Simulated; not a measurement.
# Fe4C4O12, PBE +U: a self-consistent calculation at fixed positions

Program: an electronic-structure code (development build), plane waves with its own PAW datasets. The cell matches entry 9015604 of the Crystallography Open Database, at 0.987 times its volume per atom.

## Input

Lengths are in Å, energies in eV and positions fractional. Keys for the starting density, mixing and convergence are left out.

```yaml
crystal:
  lattice:
    - [2.25134019, 1.29981422, 4.44660344]
    - [-2.25134019, 1.29981422, 4.44660344]
    - [0.0, -5.19925688, 8.89320689]
  atoms:
    - { symbol: Fe, position: [0.0, 0.0, 0.0], spin: 4.0 }
    - { symbol: Fe, position: [0.0, 0.0, 0.5], spin: 4.0 }
    - { symbol: Fe, position: [0.5, 0.5, 0.25], spin: -4.0 }
    - { symbol: Fe, position: [0.5, 0.5, 0.75], spin: -4.0 }
    - { symbol: C, position: [0.25, 0.25, 0.125] }
    - { symbol: C, position: [0.25, 0.25, 0.625] }
    - { symbol: C, position: [0.75, 0.75, 0.375] }
    - { symbol: C, position: [0.75, 0.75, 0.875] }
    - { symbol: O, position: [0.53, 0.97, 0.125] }
    - { symbol: O, position: [0.53, 0.97, 0.625] }
    - { symbol: O, position: [0.25, 0.53, 0.485] }
    - { symbol: O, position: [0.25, 0.53, 0.985] }
    - { symbol: O, position: [0.97, 0.25, 0.265] }
    - { symbol: O, position: [0.97, 0.25, 0.765] }
    - { symbol: O, position: [0.47, 0.03, 0.375] }
    - { symbol: O, position: [0.47, 0.03, 0.875] }
    - { symbol: O, position: [0.75, 0.47, 0.015] }
    - { symbol: O, position: [0.75, 0.47, 0.515] }
    - { symbol: O, position: [0.03, 0.75, 0.235] }
    - { symbol: O, position: [0.03, 0.75, 0.735] }
kpoints:
  mp_grid: { grid: [5, 5, 3], shift: [0.0, 0.0, 0.0] }
magnetization:
  spin_polarized: true
scf:
  occupations: { method: fermi_dirac, width: 0.0207 }
hamiltonian:
  pseudopotentials: { kind: paw }
  xc: pbe
  hubbard:
    projectors: all-electron-ortho-atomic
    sites: [{ species: Fe, l: d, u_eff: 1.94 }]
basis:
  ecutwfc: 420
```

## Result

- Free energy: -25722.0228 eV per cell, -1286.1011 eV per atom (its zero depends on the PAW datasets)
- Energy extrapolated to zero smearing: -25722.0228 eV per cell
- Valence electrons: 152
- k-points at the start of the run: 38
- Spin: collinear
- Total spin moment of the cell: about 0.0 μB

Electrons near each atom are the smooth valence density's integral over a sphere (radii in Å: Fe 1.40, C 1.06, O 0.95). The spheres may overlap, only waves up to 11 Å⁻¹ are summed, and the values aren't ionic charges. The spin moments are the program's own, from other spheres that don't overlap.

| Atom | Electrons | Spin moment, μB |
|---|---|---|
| Fe 1 | 16.28 | 3.22 |
| Fe 2 | 16.28 | 3.22 |
| Fe 3 | 16.28 | -3.22 |
| Fe 4 | 16.28 | -3.22 |
| C 5 | 6.32 | 0.00 |
| C 6 | 6.32 | 0.00 |
| C 7 | 6.32 | 0.00 |
| C 8 | 6.32 | 0.00 |
| O 9 | 6.11 | 0.00 |
| O 10 | 6.11 | 0.00 |
| O 11 | 6.11 | 0.00 |
| O 12 | 6.11 | 0.00 |
| O 13 | 6.11 | 0.00 |
| O 14 | 6.11 | 0.00 |
| O 15 | 6.11 | 0.00 |
| O 16 | 6.11 | 0.00 |
| O 17 | 6.11 | 0.00 |
| O 18 | 6.11 | 0.00 |
| O 19 | 6.11 | 0.00 |
| O 20 | 6.11 | 0.00 |

Long-wave Fourier components of the smooth valence density, as its integral over the cell times exp(-iG·r), in electrons:

| h k l | d, Å | Re | Im |
|---|---|---|---|
| 1 0 0 | 3.743 | -0.06 | 0.00 |
| 0 1 0 | 3.743 | 0.06 | 0.00 |
| 1 1 0 | 3.366 | 27.4 | 0.00 |
| 1 0 2 | 3.366 | 27.1 | 0.00 |
| 0 1 2 | 3.366 | 27.1 | 0.00 |
| 1 1 4 | 2.534 | 57.3 | 0.00 |
| 2 1 2 | 2.534 | 57.7 | 0.00 |
| 1 2 2 | 2.534 | 57.7 | 0.00 |
| 0 1 -2 | 2.251 | 24.5 | 0.00 |
| 1 0 -2 | 2.251 | 24.5 | 0.00 |
| 1 -1 0 | 2.251 | 24.3 | 0.00 |
| 2 2 4 | 2.223 | -9.84 | 0.00 |
| 2 1 4 | 2.202 | -0.12 | 0.00 |
| 1 2 4 | 2.202 | 0.12 | 0.00 |

This state isn't known to be the ground state.
